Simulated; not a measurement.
# Cl8Se4, a composed functional: a self-consistent calculation at fixed positions

Program: an electronic-structure code (development build), plane waves with its own PAW datasets. The cell is a known structure type with other elements put in, at an estimated volume. It was generated, and needn't be a real material.

## Input

Lengths are in Å, energies in eV and positions fractional. Keys for the starting density, mixing and convergence are left out.

```yaml
crystal:
  lattice:
    - [6.363109, 0.0, 0.0]
    - [0.0, 5.608147, 0.0]
    - [0.0, 0.0, 9.447565]
  atoms:
    - { symbol: Cl, position: [0.247, 0.152, 0.841] }
    - { symbol: Cl, position: [0.753, 0.848, 0.341] }
    - { symbol: Cl, position: [0.753, 0.152, 0.841] }
    - { symbol: Cl, position: [0.247, 0.848, 0.341] }
    - { symbol: Cl, position: [0.5, 0.62, 0.961] }
    - { symbol: Cl, position: [0.5, 0.38, 0.461] }
    - { symbol: Cl, position: [0.0, 0.746, 0.672] }
    - { symbol: Cl, position: [0.0, 0.254, 0.172] }
    - { symbol: Se, position: [0.5, 0.2516, 0.0] }
    - { symbol: Se, position: [0.5, 0.7484, 0.5] }
    - { symbol: Se, position: [0.0, 0.1219, 0.3748] }
    - { symbol: Se, position: [0.0, 0.8781, 0.8748] }
kpoints:
  mp_grid: { grid: [3, 3, 2], shift: [0.0, 0.5, 0.5] }
magnetization:
  spin_polarized: false
scf:
  occupations: { method: gaussian, width: 0.0102 }
  lower_state_search: "off"
hamiltonian:
  pseudopotentials: { kind: paw }
  xc: { exchange: rpbe, correlation: lda }
basis:
  ecutwfc: 420
```

## Result

- Free energy: -30856.3793 eV per cell, -2571.3649 eV per atom (its zero depends on the PAW datasets)
- Energy extrapolated to zero smearing: -30856.3793 eV per cell
- Valence electrons: 120
- k-points at the start of the run: 4
- Spin: not polarised

Electrons near each atom are the smooth valence density's integral over a sphere (radii in Å: Cl 1.28, Se 1.40). The spheres may overlap, only waves up to 11 Å⁻¹ are summed, and the values aren't ionic charges.

| Atom | Electrons |
|---|---|
| Cl 1 | 6.39 |
| Cl 2 | 6.39 |
| Cl 3 | 6.39 |
| Cl 4 | 6.39 |
| Cl 5 | 6.33 |
| Cl 6 | 6.33 |
| Cl 7 | 6.37 |
| Cl 8 | 6.37 |
| Se 9 | 15.25 |
| Se 10 | 15.25 |
| Se 11 | 15.36 |
| Se 12 | 15.36 |

Long-wave Fourier components of the smooth valence density, as the integral over the cell of the density times exp(-iG·r), in electrons:

| h k l | d, Å | Re | Im |
|---|---|---|---|
| 1 0 0 | 6.363 | 0.35 | 0.00 |
| 0 1 0 | 5.608 | 24.2 | 0.00 |
| 0 1 1 | 4.822 | -9.73 | -21.0 |
| 0 1 -1 | 4.822 | 9.73 | -21.0 |
| 0 0 2 | 4.724 | 21.2 | 41.9 |
| 1 1 0 | 4.207 | 25.7 | 0.00 |
| 1 -1 0 | 4.207 | 25.7 | 0.00 |
| 1 1 1 | 3.843 | -18.3 | 26.1 |
| 1 1 -1 | 3.843 | 18.3 | 26.1 |
| 1 -1 1 | 3.843 | 18.3 | -26.1 |
| 1 -1 -1 | 3.843 | -18.3 | -26.1 |
| 1 0 2 | 3.793 | -37.7 | 13.0 |
| 1 0 -2 | 3.793 | -37.7 | -13.0 |
| 0 1 2 | 3.613 | -9.96 | 23.5 |

This state isn't known to be the ground state.
